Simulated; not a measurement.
# Dy4Br2Bi4, LDA: a self-consistent calculation at fixed positions

Program: an electronic-structure code (development build), plane waves with its own PAW datasets. The cell is a known structure type with other elements put in, then strained and with its atoms displaced. It was generated, and needn't be a real material.

## Input

Lengths are in Å, energies in eV and positions fractional. Keys for the starting density, mixing and convergence are left out.

```yaml
crystal:
  lattice:
    - [8.345383, 0.011766, 0.007944]
    - [0.011766, 8.385661, -0.052507]
    - [0.003748, -0.024776, 3.995473]
  atoms:
    - { symbol: Dy, position: [0.179211, 0.667192, 0.494439] }
    - { symbol: Dy, position: [0.353751, 0.178384, 0.491454] }
    - { symbol: Dy, position: [0.836021, 0.315472, 0.471061] }
    - { symbol: Dy, position: [0.665359, 0.834835, 0.524111] }
    - { symbol: Br, position: [0.006539, 0.999308, 0.979364] }
    - { symbol: Br, position: [0.49757, 0.493619, 0.980261] }
    - { symbol: Bi, position: [0.373169, 0.859872, 0.015581] }
    - { symbol: Bi, position: [0.146539, 0.366436, 0.01259] }
    - { symbol: Bi, position: [0.623392, 0.1183, 0.034369] }
    - { symbol: Bi, position: [0.878057, 0.635623, 0.026324] }
kpoints:
  mp_grid: { grid: [2, 2, 5], shift: [0.5, 0.5, 0.5] }
magnetization:
  spin_polarized: false
scf:
  occupations: { method: fermi_dirac, width: 0.0285 }
  lower_state_search: "off"
hamiltonian:
  pseudopotentials: { kind: paw }
  xc: lda
basis:
  ecutwfc: 420
```

## Result

- Free energy: -95285.5715 eV per cell, -9528.5572 eV per atom (its zero depends on the PAW datasets)
- Energy extrapolated to zero smearing: -95285.2718 eV per cell
- Valence electrons: 154
- k-points at the start of the run: 10
- Spin: not polarised

Electrons near each atom are the smooth valence density's integral over a sphere (radii in Å: Dy 1.40, Br 1.40, Bi 1.40). The spheres may overlap, only waves up to 11 Å⁻¹ are summed, and the values aren't ionic charges.

| Atom | Electrons |
|---|---|
| Dy 1 | 17.96 |
| Dy 2 | 17.98 |
| Dy 3 | 17.90 |
| Dy 4 | 17.96 |
| Br 5 | 6.01 |
| Br 6 | 6.02 |
| Bi 7 | 13.08 |
| Bi 8 | 13.05 |
| Bi 9 | 13.14 |
| Bi 10 | 13.02 |

Long-wave Fourier components of the smooth valence density, as its integral over the cell times exp(-iG·r), in electrons:

| h k l | d, Å | Re | Im |
|---|---|---|---|
| 0 1 0 | 8.385 | 1.52 | -0.44 |
| 1 0 0 | 8.345 | -4.33 | -1.57 |
| 1 1 0 | 5.923 | -27.6 | 5.91 |
| 1 -1 0 | 5.907 | -29.2 | 4.08 |
| 0 2 0 | 4.193 | -29.9 | -0.34 |
| 2 0 0 | 4.173 | -21.9 | 3.10 |
| 0 0 1 | 3.995 | -10.5 | -6.42 |
| 1 2 0 | 3.751 | -12.3 | 0.34 |
| 1 -2 0 | 3.742 | 12.3 | 1.52 |
| 2 1 0 | 3.740 | 20.2 | -3.98 |
| 2 -1 0 | 3.732 | -13.1 | 1.11 |
| 0 1 -1 | 3.624 | 4.22 | 0.54 |
| 1 0 1 | 3.606 | 2.26 | -3.10 |
| 1 0 -1 | 3.601 | 1.12 | 0.16 |

This state isn't known to be the ground state.
